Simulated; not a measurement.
# Se3SSb4I4, a composed functional: a self-consistent calculation at fixed positions

Program: an electronic-structure code (development build), plane waves with its own PAW datasets. The cell is a crystal's, with a point defect. It was generated, and needn't be a real material.

## Input

Lengths are in Å, energies in eV and positions fractional. Keys for the starting density, mixing and convergence are left out.

```yaml
crystal:
  lattice:
    - [8.788579, 0.047453, 0.156847]
    - [0.05642, 10.542423, 0.205938]
    - [0.075478, 0.083351, 4.285069]
  atoms:
    - { symbol: Se, position: [0.863173, 0.081633, 0.260702] }
    - { symbol: Se, position: [0.185215, 0.954004, 0.743626] }
    - { symbol: S, position: [0.34889, 0.412126, 0.241253] }
    - { symbol: Se, position: [0.666943, 0.547739, 0.746337] }
    - { symbol: Sb, position: [0.097953, 0.116606, 0.257099] }
    - { symbol: Sb, position: [0.850766, 0.867231, 0.772592] }
    - { symbol: Sb, position: [0.632912, 0.369939, 0.166539] }
    - { symbol: Sb, position: [0.355049, 0.628822, 0.70875] }
    - { symbol: I, position: [0.509032, 0.853999, 0.313659] }
    - { symbol: I, position: [0.494794, 0.198964, 0.683663] }
    - { symbol: I, position: [0.985554, 0.642212, 0.316922] }
    - { symbol: I, position: [0.989424, 0.337071, 0.701446] }
kpoints:
  mp_grid: { grid: [2, 2, 4], shift: [0.5, 0.0, 0.0] }
magnetization:
  spin_polarized: false
scf:
  occupations: { method: fermi_dirac }
  lower_state_search: "off"
hamiltonian:
  pseudopotentials: { kind: paw }
  xc: { exchange: { rpbe: 0.63, rpw86: 0.37 }, correlation: lyp }
basis:
  ecutwfc: 420
```

## Result

- Free energy: -73519.9681 eV per cell, -6126.6640 eV per atom (its zero depends on the PAW datasets)
- Energy extrapolated to zero smearing: -73519.9586 eV per cell
- Valence electrons: 182
- k-points at the start of the run: 8
- Spin: not polarised

Electrons near each atom are the smooth valence density's integral over a sphere (radii in Å: Se 1.40, S 1.32, Sb 1.40, I 1.40). The spheres may overlap, only waves up to 11 Å⁻¹ are summed, and the values aren't ionic charges.

| Atom | Electrons |
|---|---|
| Se 1 | 15.38 |
| Se 2 | 14.87 |
| S 3 | 5.12 |
| Se 4 | 14.97 |
| Sb 5 | 13.35 |
| Sb 6 | 12.70 |
| Sb 7 | 12.96 |
| Sb 8 | 12.71 |
| I 9 | 15.04 |
| I 10 | 15.10 |
| I 11 | 15.01 |
| I 12 | 15.09 |

Long-wave Fourier components of the smooth valence density, as its integral over the cell times exp(-iG·r), in electrons:

| h k l | d, Å | Re | Im |
|---|---|---|---|
| 0 1 0 | 10.536 | 5.64 | -4.42 |
| 1 0 0 | 8.784 | 6.81 | 11.6 |
| 1 1 0 | 6.779 | 20.5 | -14.2 |
| 1 -1 0 | 6.715 | 13.2 | -7.64 |
| 0 2 0 | 5.268 | 6.67 | -4.08 |
| 1 2 0 | 4.537 | -0.16 | -11.4 |
| 1 -2 0 | 4.499 | 17.2 | 12.9 |
| 2 0 0 | 4.392 | 29.3 | -0.96 |
| 0 0 1 | 4.281 | -17.0 | 10.4 |
| 2 1 0 | 4.068 | -16.6 | -5.54 |
| 2 -1 0 | 4.040 | 11.7 | 17.7 |
| 0 1 1 | 4.020 | -7.52 | -16.1 |
| 0 1 -1 | 3.913 | 4.18 | 7.65 |
| 1 0 1 | 3.902 | 7.62 | -3.26 |

This state isn't known to be the ground state.
